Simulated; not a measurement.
# Cl2N2Hf2, r2SCAN: a self-consistent calculation at fixed positions

Program: an electronic-structure code (development build), plane waves with its own PAW datasets. The cell is a known structure type with other elements put in, at an estimated volume, with no exact symmetry. It was generated, and needn't be a real material.

## Input

Lengths are in Å, energies in eV and positions fractional. Keys for the starting density, mixing and convergence are left out.

```yaml
crystal:
  lattice:
    - [3.85109692, -0.02197436, -0.00839909]
    - [-0.01900857, 3.27951738, 0.0152824]
    - [-0.0176353, 0.0370983, 8.21595738]
  atoms:
    - { symbol: Cl, position: [0.26955, 0.2215, 0.329449] }
    - { symbol: Cl, position: [0.742098, 0.756471, 0.660629] }
    - { symbol: "N", position: [0.229557, 0.282196, 0.96438] }
    - { symbol: "N", position: [0.755514, 0.741651, 0.028959] }
    - { symbol: Hf, position: [0.247113, 0.735445, 0.099128] }
    - { symbol: Hf, position: [0.722323, 0.263132, 0.885783] }
kpoints:
  mp_grid: { grid: [5, 6, 3], shift: [0.5, 0.5, 0.0] }
magnetization:
  spin_polarized: false
scf:
  occupations: { method: fermi_dirac }
  lower_state_search: "off"
hamiltonian:
  pseudopotentials: { kind: paw }
  xc: r2scan
basis:
  ecutwfc: 500
```

## Result

- Free energy: -34413.6694 eV per cell, -5735.6116 eV per atom (its zero depends on the PAW datasets)
- Energy extrapolated to zero smearing: -34413.6694 eV per cell
- Valence electrons: 76
- k-points at the start of the run: 45
- Spin: not polarised

Electrons near each atom are the smooth valence density's integral over a sphere (radii in Å: Cl 1.28, N 1.02, Hf 1.40). The spheres may overlap, only waves up to 11 Å⁻¹ are summed, and the values aren't ionic charges.

| Atom | Electrons |
|---|---|
| Cl 1 | 6.33 |
| Cl 2 | 6.35 |
| N 3 | 5.45 |
| N 4 | 5.39 |
| Hf 5 | 25.01 |
| Hf 6 | 24.82 |

Long-wave Fourier components of the smooth valence density, as its integral over the cell times exp(-iG·r), in electrons:

| h k l | d, Å | Re | Im |
|---|---|---|---|
| 0 0 1 | 8.216 | 41.0 | 1.77 |
| 0 0 2 | 4.108 | 12.5 | 0.94 |
| 1 0 0 | 3.851 | -3.21 | -0.25 |
| 1 0 -1 | 3.493 | 27.8 | 0.47 |
| 1 0 1 | 3.481 | -30.2 | -3.48 |
| 0 1 0 | 3.279 | -3.29 | 0.13 |
| 0 1 1 | 3.055 | 13.2 | 0.30 |
| 0 1 -1 | 3.036 | -20.5 | 1.51 |
| 1 0 -2 | 2.815 | 24.5 | 0.51 |
| 1 0 2 | 2.804 | -23.5 | -5.82 |
| 0 0 3 | 2.739 | -2.19 | -1.06 |
| 0 1 2 | 2.574 | 35.5 | 3.44 |
| 0 1 -2 | 2.551 | -38.7 | 3.11 |
| 1 -1 0 | 2.511 | -19.1 | -2.56 |

This state isn't known to be the ground state.
